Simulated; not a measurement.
# Te4Rb4Os, PBE: a self-consistent calculation at fixed positions

Program: an electronic-structure code (development build), plane waves with its own PAW datasets. The cell is a crystal's, with a point defect. It was generated, and needn't be a real material.

## Input

Lengths are in Å, energies in eV and positions fractional. Keys for the starting density, mixing and convergence are left out.

```yaml
crystal:
  lattice:
    - [0.02259, -0.021931, 7.031116]
    - [7.669306, -0.067995, 0.024757]
    - [3.758746, 7.306032, -3.526018]
  atoms:
    - { symbol: Te, position: [0.893877, 0.309058, 0.779145] }
    - { symbol: Te, position: [0.096996, 0.707461, 0.202411] }
    - { symbol: Te, position: [0.598746, 0.099311, 0.21113] }
    - { symbol: Te, position: [0.384794, 0.914211, 0.795826] }
    - { symbol: Rb, position: [0.146805, 0.176825, 0.296389] }
    - { symbol: Rb, position: [0.857052, 0.79554, 0.715354] }
    - { symbol: Rb, position: [0.353139, 0.472255, 0.711773] }
    - { symbol: Rb, position: [0.64654, 0.521802, 0.292729] }
    - { symbol: Os, position: [0.741442, 0.00493, 0.98336] }
kpoints:
  mp_grid: { grid: [3, 3, 3], shift: [0.5, 0.0, 0.5] }
magnetization:
  spin_polarized: false
scf:
  occupations: { method: fermi_dirac, width: 0.0135 }
  lower_state_search: "off"
hamiltonian:
  pseudopotentials: { kind: paw }
  xc: pbe
basis:
  ecutwfc: 420
```

## Result

- Free energy: -52377.0212 eV per cell, -5819.6690 eV per atom (its zero depends on the PAW datasets)
- Energy extrapolated to zero smearing: -52377.0175 eV per cell
- Valence electrons: 116
- k-points at the start of the run: 14
- Spin: not polarised

Electrons near each atom are the smooth valence density's integral over a sphere (radii in Å: Te 1.40, Rb 1.40, Os 1.40). The spheres may overlap, only waves up to 11 Å⁻¹ are summed, and the values aren't ionic charges.

| Atom | Electrons |
|---|---|
| Te 1 | 14.08 |
| Te 2 | 14.08 |
| Te 3 | 14.06 |
| Te 4 | 14.10 |
| Rb 5 | 7.45 |
| Rb 6 | 7.46 |
| Rb 7 | 7.46 |
| Rb 8 | 7.46 |
| Os 9 | 14.43 |

Long-wave Fourier components of the smooth valence density, as its integral over the cell times exp(-iG·r), in electrons:

| h k l | d, Å | Re | Im |
|---|---|---|---|
| 0 0 1 | 7.328 | 21.4 | 1.89 |
| 0 1 0 | 6.844 | 19.9 | -0.82 |
| 0 1 1 | 6.746 | 20.7 | 1.00 |
| 1 0 -1 | 6.354 | -0.40 | 11.7 |
| 1 0 0 | 6.324 | -0.01 | 13.4 |
| 1 1 0 | 5.199 | -0.73 | 12.2 |
| 1 -1 -1 | 5.166 | 0.39 | 12.4 |
| 1 1 -1 | 4.274 | -23.8 | 14.3 |
| 1 -1 0 | 4.237 | -24.9 | 6.63 |
| 1 -1 -2 | 4.208 | 25.2 | 13.5 |
| 1 1 1 | 4.207 | 23.0 | 11.8 |
| 0 1 -1 | 4.154 | 15.9 | 1.85 |
| 0 1 2 | 4.088 | 15.1 | 5.12 |
| 1 0 -2 | 4.024 | -0.04 | 12.4 |

This state isn't known to be the ground state.
